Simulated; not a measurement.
# RbSb4As3, a composed functional: a self-consistent calculation at fixed positions

Program: an electronic-structure code (development build), plane waves with its own PAW datasets. The cell is a known structure type with other elements put in, at an estimated volume. It was generated, and needn't be a real material.

## Input

Lengths are in Å, energies in eV and positions fractional. Keys for the starting density, mixing and convergence are left out.

```yaml
crystal:
  lattice:
    - [4.567343, 0.0, 0.0]
    - [-2.283671, 3.955438, 0.0]
    - [-2.283671, 1.318479, 12.568899]
  atoms:
    - { symbol: Rb, position: [0.5, 0.5, 0.5] }
    - { symbol: Sb, position: [0.08647, 0.91353, 0.25941] }
    - { symbol: Sb, position: [0.91353, 0.08647, 0.74059] }
    - { symbol: Sb, position: [0.30242, 0.69758, 0.90726] }
    - { symbol: Sb, position: [0.69758, 0.30242, 0.09274] }
    - { symbol: As, position: [0.231, 0.769, 0.693] }
    - { symbol: As, position: [0.769, 0.231, 0.307] }
    - { symbol: As, position: [0.0, 0.0, 0.0] }
kpoints:
  mp_grid: { grid: [3, 3, 1], shift: [0, 0, 0] }
magnetization:
  spin_polarized: false
scf:
  occupations: { method: fermi_dirac }
hamiltonian:
  pseudopotentials: { kind: paw }
  xc: { exchange: pbe, correlation: pbe, exx: { coeff: 0.281 } }
basis:
  ecutwfc: 420
```

## Result

The hybrid ran on the mesh above. Its free energy and density were then corrected to a 5×5×2 mesh, by adding the change that a PBE run showed between the two meshes.

- Free energy: -43792.7828 eV per cell, -5474.0978 eV per atom (its zero depends on the PAW datasets)
- Valence electrons: 114
- k-points at the start of the run: 4
- Spin: not polarised

Electrons near each atom are the smooth valence density's integral over a sphere (radii in Å: Rb 1.40, Sb 1.40, As 1.40). The spheres may overlap, only waves up to 11 Å⁻¹ are summed, and the values aren't ionic charges.

| Atom | Electrons |
|---|---|
| Rb 1 | 7.47 |
| Sb 2 | 13.07 |
| Sb 3 | 13.07 |
| Sb 4 | 13.04 |
| Sb 5 | 13.04 |
| As 6 | 14.08 |
| As 7 | 14.08 |
| As 8 | 13.87 |

Long-wave Fourier components of the smooth valence density, as its integral over the cell times exp(-iG·r), in electrons:

| h k l | d, Å | Re | Im |
|---|---|---|---|
| 0 0 1 | 12.569 | 18.3 | 0.00 |
| 0 0 2 | 6.284 | -15.2 | 0.00 |
| 0 0 3 | 4.190 | 27.2 | 0.00 |
| 0 1 0 | 3.934 | 20.3 | 0.00 |
| 1 0 0 | 3.934 | 20.3 | 0.00 |
| 1 -1 -1 | 3.934 | 20.3 | 0.00 |
| 0 1 1 | 3.871 | -12.4 | 0.00 |
| 1 0 -1 | 3.871 | -12.4 | 0.00 |
| 1 -1 0 | 3.871 | -12.4 | 0.00 |
| 0 1 -1 | 3.647 | 29.8 | 0.00 |
| 1 0 1 | 3.647 | 29.8 | 0.00 |
| 1 -1 -2 | 3.647 | 29.8 | 0.00 |
| 0 1 2 | 3.503 | -19.5 | 0.00 |
| 1 0 -2 | 3.503 | -19.5 | 0.00 |

This state isn't known to be the ground state.
